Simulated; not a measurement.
# Sr2MgO6B2C, r2SCAN: a self-consistent calculation at fixed positions

Program: an electronic-structure code (development build), plane waves with its own PAW datasets. The cell is a crystal's, with a point defect. It was generated, and needn't be a real material.

## Input

Lengths are in Å, energies in eV and positions fractional. Keys for the starting density, mixing and convergence are left out.

```yaml
crystal:
  lattice:
    - [0.065576, 5.448422, -0.030257]
    - [4.883967, -2.666707, 0.003622]
    - [3.19865, 0.068655, -5.296131]
  atoms:
    - { symbol: Sr, position: [0.291255, 0.580101, 0.182702] }
    - { symbol: Sr, position: [0.715448, 0.424115, 0.811249] }
    - { symbol: Mg, position: [0.492687, 0.995019, 0.503862] }
    - { symbol: O, position: [0.746609, 0.959863, 0.771127] }
    - { symbol: O, position: [0.789965, 0.043419, 0.230854] }
    - { symbol: O, position: [0.256009, 0.047884, 0.232025] }
    - { symbol: O, position: [0.216402, 0.959129, 0.761348] }
    - { symbol: O, position: [0.226673, 0.4628, 0.664483] }
    - { symbol: O, position: [0.767324, 0.541447, 0.331494] }
    - { symbol: B, position: [0.064107, 0.131344, 0.73325] }
    - { symbol: B, position: [0.931734, 0.865142, 0.265876] }
    - { symbol: C, position: [0.934021, 0.823259, 0.003194] }
kpoints:
  mp_grid: { grid: [4, 4, 4], shift: [0.5, 0.5, 0.5] }
magnetization:
  spin_polarized: false
scf:
  occupations: { method: fermi_dirac }
  lower_state_search: "off"
hamiltonian:
  pseudopotentials: { kind: paw }
  xc: r2scan
basis:
  ecutwfc: 500
```

## Result

- Free energy: -13019.6038 eV per cell, -1084.9670 eV per atom (its zero depends on the PAW datasets)
- Energy extrapolated to zero smearing: -13019.6024 eV per cell
- Valence electrons: 76
- k-points at the start of the run: 32
- Spin: not polarised

Electrons near each atom are the smooth valence density's integral over a sphere (radii in Å: Sr 1.40, Mg 1.40, O 0.95, B 1.15, C 1.06). The spheres may overlap, only waves up to 11 Å⁻¹ are summed, and the values aren't ionic charges.

| Atom | Electrons |
|---|---|
| Sr 1 | 7.99 |
| Sr 2 | 8.03 |
| Mg 3 | 9.23 |
| O 4 | 5.80 |
| O 5 | 5.81 |
| O 6 | 5.78 |
| O 7 | 5.84 |
| O 8 | 5.80 |
| O 9 | 5.83 |
| B 10 | 4.69 |
| B 11 | 4.60 |
| C 12 | 3.93 |

Long-wave Fourier components of the smooth valence density, as its integral over the cell times exp(-iG·r), in electrons:

| h k l | d, Å | Re | Im |
|---|---|---|---|
| 0 0 1 | 5.288 | -2.96 | 0.10 |
| 0 1 1 | 4.678 | 1.05 | 2.51 |
| 1 0 0 | 4.601 | -1.46 | 1.02 |
| 1 -1 0 | 4.541 | -2.13 | -1.98 |
| 0 1 0 | 4.202 | 10.5 | 2.81 |
| 1 0 1 | 4.122 | 7.80 | 1.99 |
| 1 -1 -1 | 4.026 | 7.43 | -0.49 |
| 0 1 2 | 3.067 | -0.67 | 2.35 |
| 1 -1 1 | 3.060 | 7.53 | -1.93 |
| 1 0 -1 | 3.055 | 7.77 | 1.66 |
| 1 1 1 | 2.838 | 11.0 | 2.48 |
| 1 -2 -1 | 2.779 | 10.2 | -1.41 |
| 2 -1 0 | 2.724 | 10.7 | 0.26 |
| 0 1 -1 | 2.682 | -5.23 | 1.52 |

This state isn't known to be the ground state.
